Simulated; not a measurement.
# Co5Yb, PBE: a self-consistent calculation at fixed positions

Program: an electronic-structure code (development build), plane waves with its own PAW datasets. The cell is a known structure type with other elements put in, then strained and with its atoms displaced. It was generated, and needn't be a real material.

## Input

Lengths are in Å, energies in eV and positions fractional. Keys for the starting density, mixing and convergence are left out.

```yaml
crystal:
  lattice:
    - [5.093878, -0.179131, 0.051574]
    - [-2.702071, 4.358597, -0.114292]
    - [0.04249, -0.084197, 4.031949]
  atoms:
    - { symbol: Co, position: [0.498555, 0.012015, 0.500295] }
    - { symbol: Co, position: [0.498172, 0.501177, 0.489218] }
    - { symbol: Co, position: [0.012594, 0.513, 0.498538] }
    - { symbol: Co, position: [0.331253, 0.659729, 0.008294] }
    - { symbol: Co, position: [0.652139, 0.328113, 0.976005] }
    - { symbol: Yb, position: [0.995578, 0.003395, 0.995443] }
kpoints:
  mp_grid: { grid: [4, 4, 5], shift: [0.0, 0.5, 0.0] }
magnetization:
  spin_polarized: true
scf:
  occupations: { method: fermi_dirac }
hamiltonian:
  pseudopotentials: { kind: paw }
  xc: pbe
basis:
  ecutwfc: 420
```

## Result

- Free energy: -39425.7497 eV per cell, -6570.9583 eV per atom (its zero depends on the PAW datasets)
- Energy extrapolated to zero smearing: -39425.5780 eV per cell
- Valence electrons: 109
- k-points at the start of the run: 40
- Spin: collinear
- Total spin moment of the cell: about 8.0 μB

Electrons near each atom are the smooth valence density's integral over a sphere (radii in Å: Co 1.39, Yb 1.40). The spheres may overlap, only waves up to 11 Å⁻¹ are summed, and the values aren't ionic charges. The spin moments are the program's own, from other spheres that don't overlap.

| Atom | Electrons | Spin moment, μB |
|---|---|---|
| Co 1 | 16.83 | 1.67 |
| Co 2 | 16.75 | 1.66 |
| Co 3 | 16.79 | 1.67 |
| Co 4 | 16.74 | 1.67 |
| Co 5 | 16.74 | 1.67 |
| Yb 6 | 22.08 | 0.26 |

Long-wave Fourier components of the smooth valence density, as the integral over the cell of the density times exp(-iG·r), in electrons:

| h k l | d, Å | Re | Im |
|---|---|---|---|
| 1 -1 0 | 4.508 | -8.44 | -0.22 |
| 0 1 0 | 4.258 | -9.69 | -0.78 |
| 1 0 0 | 4.235 | -10.6 | -1.71 |
| 0 0 1 | 4.029 | 4.63 | 0.88 |
| 1 -1 1 | 3.062 | 20.0 | 0.80 |
| 0 1 -1 | 2.988 | 14.1 | -1.81 |
| 1 -1 -1 | 2.949 | 15.0 | 2.43 |
| 1 0 -1 | 2.926 | 17.6 | 0.49 |
| 1 0 1 | 2.912 | 13.3 | 1.30 |
| 0 1 1 | 2.869 | 18.1 | 0.03 |
| 1 -2 0 | 2.557 | 26.2 | -0.69 |
| 2 -1 0 | 2.542 | 25.9 | 4.24 |
| 1 1 0 | 2.407 | 25.1 | 4.64 |
| 2 -2 0 | 2.254 | 32.5 | 3.18 |

This state isn't known to be the ground state.
